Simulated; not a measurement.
# GdCuSi3, a composed functional: a self-consistent calculation at fixed positions

Program: an electronic-structure code (development build), plane waves with its own PAW datasets. The cell is a known structure type with other elements put in, at an estimated volume. It was generated, and needn't be a real material.

## Input

Lengths are in Å, energies in eV and positions fractional. Keys for the starting density, mixing and convergence are left out.

```yaml
crystal:
  lattice:
    - [0.0, 4.07575063, 0.0]
    - [4.07575063, 0.0, 0.0]
    - [2.03787481, 2.03787481, -5.21105344]
  atoms:
    - { symbol: Gd, position: [0.11609, 0.11609, 0.76782] }
    - { symbol: Cu, position: [0.5141, 0.5141, 0.9718] }
    - { symbol: Si, position: [0.86627, 0.36627, 0.26746] }
    - { symbol: Si, position: [0.36627, 0.86627, 0.26746] }
    - { symbol: Si, position: [0.7359, 0.7359, 0.5282] }
kpoints:
  mp_grid: { grid: [5, 5, 4], shift: [0.0, 0.0, 0.5] }
magnetization:
  spin_polarized: false
scf:
  occupations: { method: fermi_dirac }
  lower_state_search: "off"
hamiltonian:
  pseudopotentials: { kind: paw }
  xc: { exchange: { slater: 0.1, b88: 0.9 }, correlation: lda }
basis:
  ecutwfc: 420
```

## Result

- Free energy: -17998.4942 eV per cell, -3599.6988 eV per atom (its zero depends on the PAW datasets)
- Energy extrapolated to zero smearing: -17998.2127 eV per cell
- Valence electrons: 49
- k-points at the start of the run: 30
- Spin: not polarised

Electrons near each atom are the smooth valence density's integral over a sphere (radii in Å: Gd 1.40, Cu 1.40, Si 1.40). The spheres may overlap, only waves up to 11 Å⁻¹ are summed, and the values aren't ionic charges.

| Atom | Electrons |
|---|---|
| Gd 1 | 15.93 |
| Cu 2 | 18.84 |
| Si 3 | 3.45 |
| Si 4 | 3.45 |
| Si 5 | 3.68 |

Long-wave Fourier components of the smooth valence density, as its integral over the cell times exp(-iG·r), in electrons:

| h k l | d, Å | Re | Im |
|---|---|---|---|
| 0 0 1 | 5.211 | 15.4 | 12.8 |
| 0 1 0 | 3.796 | -6.75 | -5.08 |
| 0 1 1 | 3.796 | -6.75 | 5.08 |
| 1 0 0 | 3.796 | -6.75 | -5.08 |
| 1 0 1 | 3.796 | -6.75 | 5.08 |
| 1 1 1 | 2.882 | 23.5 | 0.00 |
| 1 -1 0 | 2.882 | 23.5 | 0.00 |
| 1 0 -1 | 2.644 | -18.5 | -4.80 |
| 0 1 2 | 2.644 | -18.5 | 4.80 |
| 0 1 -1 | 2.644 | -18.5 | -4.80 |
| 1 0 2 | 2.644 | -18.5 | 4.80 |
| 0 0 2 | 2.606 | 3.10 | 6.87 |
| 1 1 0 | 2.522 | 13.7 | -12.6 |
| 1 1 2 | 2.522 | 13.7 | 12.6 |

A later search on this cell and these settings reached a state 6.0 meV per atom lower, so the state above isn't the ground state.
